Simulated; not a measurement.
# SnF6Zn, r2SCAN: a self-consistent calculation at fixed positions

Program: an electronic-structure code (development build), plane waves with its own PAW datasets. The cell is a known structure type with other elements put in, at an estimated volume. It was generated, and needn't be a real material.

## Input

Lengths are in Å, energies in eV and positions fractional. Keys for the starting density, mixing and convergence are left out.

```yaml
crystal:
  lattice:
    - [2.542354, 4.403483, 0.0]
    - [-2.542354, 4.403483, 0.0]
    - [0.0, -2.935652, 4.603241]
  atoms:
    - { symbol: Sn, position: [0.5, 0.5, 0.5] }
    - { symbol: F, position: [0.239, 0.619, 0.76] }
    - { symbol: F, position: [0.902, 0.239, 0.76] }
    - { symbol: F, position: [0.619, 0.902, 0.76] }
    - { symbol: F, position: [0.761, 0.381, 0.24] }
    - { symbol: F, position: [0.098, 0.761, 0.24] }
    - { symbol: F, position: [0.381, 0.098, 0.24] }
    - { symbol: Zn, position: [0.0, 0.0, 0.0] }
kpoints:
  mp_grid: { grid: [4, 4, 4], shift: [0.0, 0.0, 0.0] }
magnetization:
  spin_polarized: false
scf:
  occupations: { method: fermi_dirac }
  lower_state_search: "off"
hamiltonian:
  pseudopotentials: { kind: paw }
  xc: r2scan
basis:
  ecutwfc: 500
```

## Result

- Free energy: -14226.2015 eV per cell, -1778.2752 eV per atom (its zero depends on the PAW datasets)
- Energy extrapolated to zero smearing: -14226.2015 eV per cell
- Valence electrons: 68
- k-points at the start of the run: 14
- Spin: not polarised

Electrons near each atom are the smooth valence density's integral over a sphere (radii in Å: Sn 1.40, F 0.96, Zn 1.40). The spheres may overlap, only waves up to 11 Å⁻¹ are summed, and the values aren't ionic charges.

| Atom | Electrons |
|---|---|
| Sn 1 | 12.24 |
| F 2 | 6.75 |
| F 3 | 6.75 |
| F 4 | 6.75 |
| F 5 | 6.75 |
| F 6 | 6.75 |
| F 7 | 6.75 |
| Zn 8 | 12.26 |

Long-wave Fourier components of the smooth valence density, as its integral over the cell times exp(-iG·r), in electrons:

| h k l | d, Å | Re | Im |
|---|---|---|---|
| 0 0 1 | 4.603 | 1.96 | 0.00 |
| 1 0 0 | 4.195 | 1.64 | 0.00 |
| 1 1 -1 | 4.195 | 1.64 | 0.00 |
| 0 1 0 | 4.195 | 1.64 | 0.00 |
| 1 0 -1 | 3.713 | 21.5 | 0.00 |
| 0 1 -1 | 3.713 | 21.5 | 0.00 |
| 1 1 0 | 3.713 | 21.5 | 0.00 |
| 0 1 1 | 2.717 | 12.7 | 0.00 |
| 1 0 1 | 2.717 | 12.7 | 0.00 |
| 1 1 -2 | 2.717 | 12.7 | 0.00 |
| 2 1 -1 | 2.542 | 0.24 | 0.00 |
| 1 2 -1 | 2.542 | 0.24 | 0.00 |
| 1 -1 0 | 2.542 | 0.24 | 0.00 |
| 1 0 -2 | 2.340 | -0.21 | 0.00 |

This state isn't known to be the ground state.
